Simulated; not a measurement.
# Cs2La2Cd2Te6, BLYP: a self-consistent calculation at fixed positions

Program: an electronic-structure code (development build), plane waves with its own PAW datasets. The cell is a slab in vacuum. It was generated, and needn't be a real material.

## Input

Lengths are in Å, energies in eV and positions fractional. Keys for the starting density, mixing and convergence are left out.

```yaml
crystal:
  lattice:
    - [11.757187, 0.0, 0.0]
    - [-0.05303, -8.683731, 0.0]
    - [0.0, 0.0, 20.46915844]
  atoms:
    - { symbol: Cs, position: [0.765555, 0.588483, 0.51912983] }
    - { symbol: Cs, position: [0.257367, 0.512597, 0.41525889] }
    - { symbol: La, position: [0.511501, 0.114249, 0.57107225] }
    - { symbol: La, position: [0.012706, 0.103039, 0.57149849] }
    - { symbol: Cd, position: [0.755853, 0.13108, 0.45022007] }
    - { symbol: Cd, position: [0.256417, 0.948271, 0.47996588] }
    - { symbol: Te, position: [0.761159, 0.014056, 0.58474111] }
    - { symbol: Te, position: [0.262107, 0.217955, 0.55796733] }
    - { symbol: Te, position: [0.550387, 0.274841, 0.44030376] }
    - { symbol: Te, position: [0.051081, 0.800006, 0.49221602] }
    - { symbol: Te, position: [0.449144, 0.784407, 0.48835053] }
    - { symbol: Te, position: [0.937565, 0.28017, 0.43332158] }
kpoints:
  mp_grid: { grid: [2, 2, 1], shift: [0.5, 0.0, 0.0] }
magnetization:
  spin_polarized: false
scf:
  occupations: { method: fermi_dirac }
  lower_state_search: "off"
hamiltonian:
  pseudopotentials: { kind: paw }
  xc: blyp
efield:
  axis: 3
  dipole_correction: true
basis:
  ecutwfc: 420
```

## Result

- Free energy: -82450.8297 eV per cell, -6870.9025 eV per atom (its zero depends on the PAW datasets)
- Energy extrapolated to zero smearing: -82450.8282 eV per cell
- Valence electrons: 176
- k-points at the start of the run: 2
- Spin: not polarised

Electrons near each atom are the smooth valence density's integral over a sphere (radii in Å: Cs 1.40, La 1.40, Cd 1.40, Te 1.40). The spheres may overlap, only waves up to 11 Å⁻¹ are summed, and the values aren't ionic charges.

| Atom | Electrons |
|---|---|
| Cs 1 | 6.67 |
| Cs 2 | 6.67 |
| La 3 | 8.18 |
| La 4 | 8.17 |
| Cd 5 | 18.81 |
| Cd 6 | 18.76 |
| Te 7 | 14.23 |
| Te 8 | 14.23 |
| Te 9 | 14.16 |
| Te 10 | 14.16 |
| Te 11 | 14.14 |
| Te 12 | 14.19 |

Long-wave Fourier components of the smooth valence density, as its integral over the cell times exp(-iG·r), in electrons:

| h k l | d, Å | Re | Im |
|---|---|---|---|
| 0 0 1 | 20.469 | -163 | -3.34 |
| 1 0 0 | 11.757 | -0.18 | 0.94 |
| 0 0 2 | 10.235 | 129 | 7.86 |
| 1 0 1 | 10.195 | 0.37 | 1.04 |
| 1 0 -1 | 10.195 | 0.51 | 0.59 |
| 0 1 0 | 8.684 | 51.9 | -31.5 |
| 0 1 1 | 7.994 | -50.9 | 39.0 |
| 0 1 -1 | 7.994 | -45.8 | 13.1 |
| 1 0 2 | 7.720 | -2.53 | -6.03 |
| 1 0 -2 | 7.720 | 0.34 | -4.98 |
| 1 -1 0 | 7.005 | -20.4 | 2.38 |
| 1 1 0 | 6.965 | 23.6 | 4.58 |
| 0 0 3 | 6.823 | -83.3 | -13.8 |
| 1 -1 1 | 6.628 | 19.7 | 15.6 |

This state isn't known to be the ground state.
